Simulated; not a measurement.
# GdGa, r2SCAN: a self-consistent calculation at fixed positions

Program: an electronic-structure code (development build), plane waves with its own PAW datasets. The cell is a known structure type with other elements put in, at an estimated volume. It was generated, and needn't be a real material.

## Input

Lengths are in Å, energies in eV and positions fractional. Keys for the starting density, mixing and convergence are left out.

```yaml
crystal:
  lattice:
    - [0.0, 2.857879, 2.857879]
    - [2.857879, 0.0, 2.857879]
    - [2.857879, 2.857879, 0.0]
  atoms:
    - { symbol: Gd, position: [0.0, 0.0, 0.0] }
    - { symbol: Ga, position: [0.5, 0.5, 0.5] }
kpoints:
  mp_grid: { grid: [6, 6, 6], shift: [0.0, 0.0, 0.0] }
magnetization:
  spin_polarized: false
scf:
  occupations: { method: gaussian, width: 0.2844 }
  lower_state_search: standard
hamiltonian:
  pseudopotentials: { kind: paw }
  xc: r2scan
basis:
  ecutwfc: 500
```

## Result

- Free energy: -13128.7036 eV per cell, -6564.3518 eV per atom (its zero depends on the PAW datasets)
- Energy extrapolated to zero smearing: -13128.6219 eV per cell
- Valence electrons: 31
- k-points at the start of the run: 112 (the crystal's symmetry wasn't imposed)
- Spin: not polarised

Electrons near each atom are the smooth valence density's integral over a sphere (radii in Å: Gd 1.40, Ga 1.40). The spheres may overlap, only waves up to 11 Å⁻¹ are summed, and the values aren't ionic charges.

| Atom | Electrons |
|---|---|
| Gd 1 | 15.85 |
| Ga 2 | 12.18 |

Long-wave Fourier components of the smooth valence density, as its integral over the cell times exp(-iG·r), in electrons:

| h k l | d, Å | Re | Im |
|---|---|---|---|
| 0 0 1 | 3.300 | 1.77 | 0.00 |
| 0 1 0 | 3.300 | 1.77 | 0.00 |
| 1 0 0 | 3.300 | 1.77 | 0.00 |
| 1 1 1 | 3.300 | 1.77 | 0.00 |
| 0 1 1 | 2.858 | 18.8 | 0.00 |
| 1 0 1 | 2.858 | 18.8 | 0.00 |
| 1 1 0 | 2.858 | 18.8 | 0.00 |
| 0 1 -1 | 2.021 | 13.7 | 0.00 |
| 1 0 -1 | 2.021 | 13.7 | 0.00 |
| 1 1 2 | 2.021 | 13.7 | 0.00 |
| 1 2 1 | 2.021 | 13.7 | 0.00 |
| 1 -1 0 | 2.021 | 13.7 | 0.00 |
| 2 1 1 | 2.021 | 13.7 | 0.00 |
| 0 1 2 | 1.723 | -1.00 | 0.00 |

This state isn't known to be the ground state.
